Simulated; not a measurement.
# CdMgC2O5, revPBE: a self-consistent calculation at fixed positions

Program: an electronic-structure code (development build), plane waves with its own PAW datasets. The cell is a crystal's, with a point defect. It was generated, and needn't be a real material.

## Input

Lengths are in Å, energies in eV and positions fractional. Keys for the starting density, mixing and convergence are left out.

```yaml
crystal:
  lattice:
    - [2.396507, 4.214952, 0.141032]
    - [-2.352025, 4.18927, 0.134775]
    - [-0.007998, -2.627614, 5.080371]
  atoms:
    - { symbol: Cd, position: [0.027092, 0.011078, 0.005298] }
    - { symbol: Mg, position: [0.478363, 0.55086, 0.514864] }
    - { symbol: C, position: [0.222703, 0.273307, 0.734071] }
    - { symbol: C, position: [0.729625, 0.772507, 0.249184] }
    - { symbol: O, position: [0.795714, 0.75143, 0.852318] }
    - { symbol: O, position: [0.347844, 0.741025, 0.856556] }
    - { symbol: O, position: [0.776789, 0.305872, 0.831502] }
    - { symbol: O, position: [0.703571, 0.211397, 0.168079] }
    - { symbol: O, position: [0.197316, 0.719482, 0.1629] }
kpoints:
  mp_grid: { grid: [5, 5, 4], shift: [0.0, 0.5, 0.0] }
magnetization:
  spin_polarized: false
scf:
  occupations: { method: methfessel_paxton, width: 0.2358 }
  lower_state_search: "off"
hamiltonian:
  pseudopotentials: { kind: paw }
  xc: revpbe
basis:
  ecutwfc: 420
```

## Result

- Free energy: -13500.4471 eV per cell, -1500.0497 eV per atom (its zero depends on the PAW datasets)
- Energy extrapolated to zero smearing: -13500.4460 eV per cell
- Valence electrons: 68
- k-points at the start of the run: 51
- Spin: not polarised

Electrons near each atom are the smooth valence density's integral over a sphere (radii in Å: Cd 1.40, Mg 1.40, C 1.06, O 0.95). The spheres may overlap, only waves up to 11 Å⁻¹ are summed, and the values aren't ionic charges.

| Atom | Electrons |
|---|---|
| Cd 1 | 22.23 |
| Mg 2 | 9.12 |
| C 3 | 2.87 |
| C 4 | 2.86 |
| O 5 | 5.53 |
| O 6 | 5.75 |
| O 7 | 5.75 |
| O 8 | 5.63 |
| O 9 | 5.84 |

Long-wave Fourier components of the smooth valence density, as its integral over the cell times exp(-iG·r), in electrons:

| h k l | d, Å | Re | Im |
|---|---|---|---|
| 0 0 1 | 5.164 | 23.1 | 4.20 |
| 1 0 0 | 4.045 | 7.14 | 2.11 |
| 0 1 0 | 4.007 | 6.25 | 6.82 |
| 1 1 -1 | 3.983 | 6.29 | 2.43 |
| 1 1 0 | 3.796 | 29.5 | -3.72 |
| 1 0 -1 | 3.607 | 21.2 | 2.27 |
| 0 1 -1 | 3.588 | 20.0 | 4.37 |
| 1 0 1 | 2.882 | 18.9 | 0.12 |
| 0 1 1 | 2.864 | 18.9 | -2.72 |
| 1 1 -2 | 2.756 | 11.0 | 0.24 |
| 0 0 2 | 2.582 | 6.87 | 1.65 |
| 1 1 1 | 2.575 | 16.1 | -4.18 |
| 1 0 -2 | 2.443 | 9.06 | -5.00 |
| 0 1 -2 | 2.439 | 9.91 | 2.04 |

This state isn't known to be the ground state.
